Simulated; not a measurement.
# Mg3LiLa, PBE: a self-consistent calculation at fixed positions

Program: an electronic-structure code (development build), plane waves with its own PAW datasets. The cell is a known structure type with other elements put in, then strained and with its atoms displaced. It was generated, and needn't be a real material.

## Input

Lengths are in Å, energies in eV and positions fractional. Keys for the starting density, mixing and convergence are left out.

```yaml
crystal:
  lattice:
    - [4.163448, 0.1043, -0.050633]
    - [0.1043, 4.303443, 0.004265]
    - [-0.050633, 0.004265, 4.295936]
  atoms:
    - { symbol: Mg, position: [0.499975, 0.991842, 0.026803] }
    - { symbol: Mg, position: [0.017817, 0.491654, 0.999364] }
    - { symbol: Mg, position: [0.006802, 0.97282, 0.488119] }
    - { symbol: Li, position: [0.001807, 0.992384, 0.983353] }
    - { symbol: La, position: [0.493455, 0.528187, 0.482208] }
kpoints:
  mp_grid: { grid: [4, 4, 4], shift: [0.5, 0.5, 0.0] }
magnetization:
  spin_polarized: false
scf:
  occupations: { method: gaussian, width: 0.0411 }
  lower_state_search: "off"
hamiltonian:
  pseudopotentials: { kind: paw }
  xc: pbe
basis:
  ecutwfc: 420
```

## Result

- Free energy: -12221.4126 eV per cell, -2444.2825 eV per atom (its zero depends on the PAW datasets)
- Energy extrapolated to zero smearing: -12221.4123 eV per cell
- Valence electrons: 44
- k-points at the start of the run: 32
- Spin: not polarised

Electrons near each atom are the smooth valence density's integral over a sphere (radii in Å: Mg 1.40, Li 1.40, La 1.40). The spheres may overlap, only waves up to 11 Å⁻¹ are summed, and the values aren't ionic charges.

| Atom | Electrons |
|---|---|
| Mg 1 | 9.49 |
| Mg 2 | 9.45 |
| Mg 3 | 9.49 |
| Li 4 | 3.90 |
| La 5 | 8.56 |

Long-wave Fourier components of the smooth valence density, as its integral over the cell times exp(-iG·r), in electrons:

| h k l | d, Å | Re | Im |
|---|---|---|---|
| 0 1 0 | 4.300 | 4.05 | 2.69 |
| 0 0 1 | 4.295 | 4.02 | -2.46 |
| 1 0 0 | 4.159 | 4.09 | -1.56 |
| 1 1 0 | 3.066 | -1.16 | 0.50 |
| 0 1 1 | 3.043 | -1.01 | -2.95 |
| 0 1 -1 | 3.034 | -1.48 | -0.70 |
| 1 0 -1 | 3.024 | -1.09 | -1.69 |
| 1 0 1 | 2.953 | -1.29 | 0.94 |
| 1 -1 0 | 2.918 | -1.51 | 0.69 |
| 1 1 -1 | 2.514 | -20.3 | -0.81 |
| 1 1 1 | 2.477 | -20.2 | 0.10 |
| 1 -1 -1 | 2.435 | -19.7 | 1.61 |
| 1 -1 1 | 2.393 | -19.4 | 2.58 |
| 0 2 0 | 2.150 | 20.7 | 2.72 |

This state isn't known to be the ground state.
